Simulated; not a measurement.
# Br4PtK2, PBE: a self-consistent calculation at fixed positions

Program: an electronic-structure code (development build), plane waves with its own PAW datasets. The cell is a known structure type with other elements put in, then strained and with its atoms displaced. It was generated, and needn't be a real material.

## Input

Lengths are in Å, energies in eV and positions fractional. Keys for the starting density, mixing and convergence are left out.

```yaml
crystal:
  lattice:
    - [7.352632, -0.052834, -0.038049]
    - [-0.052834, 7.415755, -0.112225]
    - [-0.022129, -0.065269, 4.261599]
  atoms:
    - { symbol: Br, position: [0.241982, 0.238312, 0.959665] }
    - { symbol: Br, position: [0.736298, 0.198547, 0.966923] }
    - { symbol: Br, position: [0.757972, 0.765059, 0.981374] }
    - { symbol: Br, position: [0.221707, 0.752412, 0.041383] }
    - { symbol: Pt, position: [0.99573, 0.012756, 0.983661] }
    - { symbol: K, position: [0.521118, 0.996865, 0.513013] }
    - { symbol: K, position: [0.992691, 0.472419, 0.455358] }
kpoints:
  mp_grid: { grid: [3, 3, 4], shift: [0.0, 0.5, 0.5] }
magnetization:
  spin_polarized: false
scf:
  occupations: { method: methfessel_paxton, width: 0.012 }
  lower_state_search: "off"
hamiltonian:
  pseudopotentials: { kind: paw }
  xc: pbe
basis:
  ecutwfc: 420
```

## Result

- Free energy: -26738.7207 eV per cell, -3819.8172 eV per atom (its zero depends on the PAW datasets)
- Energy extrapolated to zero smearing: -26738.7207 eV per cell
- Valence electrons: 64
- k-points at the start of the run: 18
- Spin: not polarised

Electrons near each atom are the smooth valence density's integral over a sphere (radii in Å: Br 1.40, Pt 1.40, K 1.40). The spheres may overlap, only waves up to 11 Å⁻¹ are summed, and the values aren't ionic charges.

| Atom | Electrons |
|---|---|
| Br 1 | 6.14 |
| Br 2 | 6.23 |
| Br 3 | 6.11 |
| Br 4 | 6.08 |
| Pt 5 | 16.96 |
| K 6 | 7.86 |
| K 7 | 7.81 |

Long-wave Fourier components of the smooth valence density, as its integral over the cell times exp(-iG·r), in electrons:

| h k l | d, Å | Re | Im |
|---|---|---|---|
| 0 1 0 | 7.413 | 19.6 | -2.16 |
| 1 0 0 | 7.352 | 17.7 | 1.88 |
| 1 -1 0 | 5.258 | 1.13 | 3.96 |
| 1 1 0 | 5.182 | 0.64 | 1.50 |
| 0 0 1 | 4.260 | 18.7 | 1.58 |
| 0 1 -1 | 3.743 | 12.1 | -3.67 |
| 0 2 0 | 3.706 | 9.21 | -1.90 |
| 1 0 -1 | 3.703 | 14.8 | 0.50 |
| 2 0 0 | 3.676 | 8.95 | -2.39 |
| 1 0 1 | 3.669 | 12.1 | -1.49 |
| 0 1 1 | 3.646 | 16.0 | 3.80 |
| 1 1 -1 | 3.338 | 22.3 | 1.02 |
| 1 -1 1 | 3.333 | 22.0 | 3.68 |
| 1 -2 0 | 3.329 | 9.75 | 2.04 |

This state isn't known to be the ground state.
